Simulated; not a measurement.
# Ca2H2Br2, PBE: a self-consistent calculation at fixed positions

Program: an electronic-structure code (development build), plane waves with its own PAW datasets. The cell is a known structure type with other elements put in, at an estimated volume. It was generated, and needn't be a real material.

## Input

Lengths are in Å, energies in eV and positions fractional. Keys for the starting density, mixing and convergence are left out.

```yaml
crystal:
  lattice:
    - [3.831976, 0.0, 0.0]
    - [0.0, 3.831976, 0.0]
    - [0.0, 0.0, 8.41604]
  atoms:
    - { symbol: Ca, position: [0.0, 0.5, 0.16] }
    - { symbol: Ca, position: [0.5, 0.0, 0.84] }
    - { symbol: H, position: [0.0, 0.0, 0.0] }
    - { symbol: H, position: [0.5, 0.5, 0.0] }
    - { symbol: Br, position: [0.0, 0.5, 0.675] }
    - { symbol: Br, position: [0.5, 0.0, 0.325] }
kpoints:
  mp_grid: { grid: [5, 5, 2], shift: [0.5, 0.5, 0.0] }
magnetization:
  spin_polarized: false
scf:
  occupations: { method: cold, width: 0.0187 }
  lower_state_search: "off"
hamiltonian:
  pseudopotentials: { kind: paw }
  xc: pbe
basis:
  ecutwfc: 420
```

## Result

- Free energy: -9239.8586 eV per cell, -1539.9764 eV per atom (its zero depends on the PAW datasets)
- Energy extrapolated to zero smearing: -9239.8586 eV per cell
- Valence electrons: 36
- k-points at the start of the run: 12
- Spin: not polarised

Electrons near each atom are the smooth valence density's integral over a sphere (radii in Å: Ca 1.40, H 0.66, Br 1.40). The spheres may overlap, only waves up to 11 Å⁻¹ are summed, and the values aren't ionic charges.

| Atom | Electrons |
|---|---|
| Ca 1 | 8.40 |
| Ca 2 | 8.40 |
| H 3 | 0.66 |
| H 4 | 0.66 |
| Br 5 | 6.11 |
| Br 6 | 6.11 |

Long-wave Fourier components of the smooth valence density, as its integral over the cell times exp(-iG·r), in electrons:

| h k l | d, Å | Re | Im |
|---|---|---|---|
| 0 0 1 | 8.416 | 5.94 | 0.00 |
| 0 0 2 | 4.208 | -9.36 | 0.00 |
| 0 1 1 | 3.487 | 0.00 | 3.96 |
| 0 1 -1 | 3.487 | 0.00 | -3.96 |
| 1 0 1 | 3.487 | 0.00 | -3.96 |
| 1 0 -1 | 3.487 | 0.00 | 3.96 |
| 0 1 2 | 2.833 | 0.00 | 13.8 |
| 0 1 -2 | 2.833 | 0.00 | -13.8 |
| 1 0 2 | 2.833 | 0.00 | -13.8 |
| 1 0 -2 | 2.833 | 0.00 | 13.8 |
| 0 0 3 | 2.805 | -4.17 | 0.00 |
| 1 1 0 | 2.710 | -13.4 | 0.00 |
| 1 -1 0 | 2.710 | -13.4 | 0.00 |
| 1 1 1 | 2.579 | -2.03 | 0.00 |

This state isn't known to be the ground state.
